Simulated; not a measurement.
# CoNbSn, PBE: a self-consistent calculation at fixed positions

Program: an electronic-structure code (development build), plane waves with its own PAW datasets. The cell matches entry 1524613 of the Crystallography Open Database, at 0.999 times its volume per atom.

## Input

Lengths are in Å, energies in eV and positions fractional. Keys for the starting density, mixing and convergence are left out.

```yaml
crystal:
  lattice:
    - [0.0, 2.972386, 2.972386]
    - [2.972386, 0.0, 2.972386]
    - [2.972386, 2.972386, 0.0]
  atoms:
    - { symbol: Co, position: [0.5, 0.5, 0.5] }
    - { symbol: Nb, position: [0.25, 0.25, 0.25] }
    - { symbol: Sn, position: [0.0, 0.0, 0.0] }
kpoints:
  mp_grid: { grid: [5, 5, 5], shift: [0.0, 0.0, 0.0] }
magnetization:
  spin_polarized: false
scf:
  occupations: { method: cold, width: 0.0787 }
  lower_state_search: "off"
hamiltonian:
  pseudopotentials: { kind: paw }
  xc: pbe
basis:
  ecutwfc: 420
```

## Result

- Free energy: -15700.5697 eV per cell, -5233.5232 eV per atom (its zero depends on the PAW datasets)
- Energy extrapolated to zero smearing: -15700.5704 eV per cell
- Valence electrons: 44
- k-points at the start of the run: 10
- Spin: not polarised

Electrons near each atom are the smooth valence density's integral over a sphere (radii in Å: Co 1.39, Nb 1.40, Sn 1.40). The spheres may overlap, only waves up to 11 Å⁻¹ are summed, and the values aren't ionic charges.

| Atom | Electrons |
|---|---|
| Co 1 | 16.85 |
| Nb 2 | 11.82 |
| Sn 3 | 12.71 |

Long-wave Fourier components of the smooth valence density, as its integral over the cell times exp(-iG·r), in electrons:

| h k l | d, Å | Re | Im |
|---|---|---|---|
| 0 1 0 | 3.432 | -4.36 | -7.76 |
| 1 0 0 | 3.432 | -4.36 | -7.76 |
| 0 0 1 | 3.432 | -4.36 | -7.76 |
| 1 1 1 | 3.432 | -4.36 | 7.76 |
| 0 1 1 | 2.972 | 13.9 | 0.00 |
| 1 0 1 | 2.972 | 13.9 | 0.00 |
| 1 1 0 | 2.972 | 13.9 | 0.00 |
| 1 -1 0 | 2.102 | 19.6 | 0.00 |
| 0 1 -1 | 2.102 | 19.6 | 0.00 |
| 1 0 -1 | 2.102 | 19.6 | 0.00 |
| 1 2 1 | 2.102 | 19.6 | 0.00 |
| 2 1 1 | 2.102 | 19.6 | 0.00 |
| 1 1 2 | 2.102 | 19.6 | 0.00 |
| 1 -1 1 | 1.792 | -4.17 | -2.89 |

This state isn't known to be the ground state.
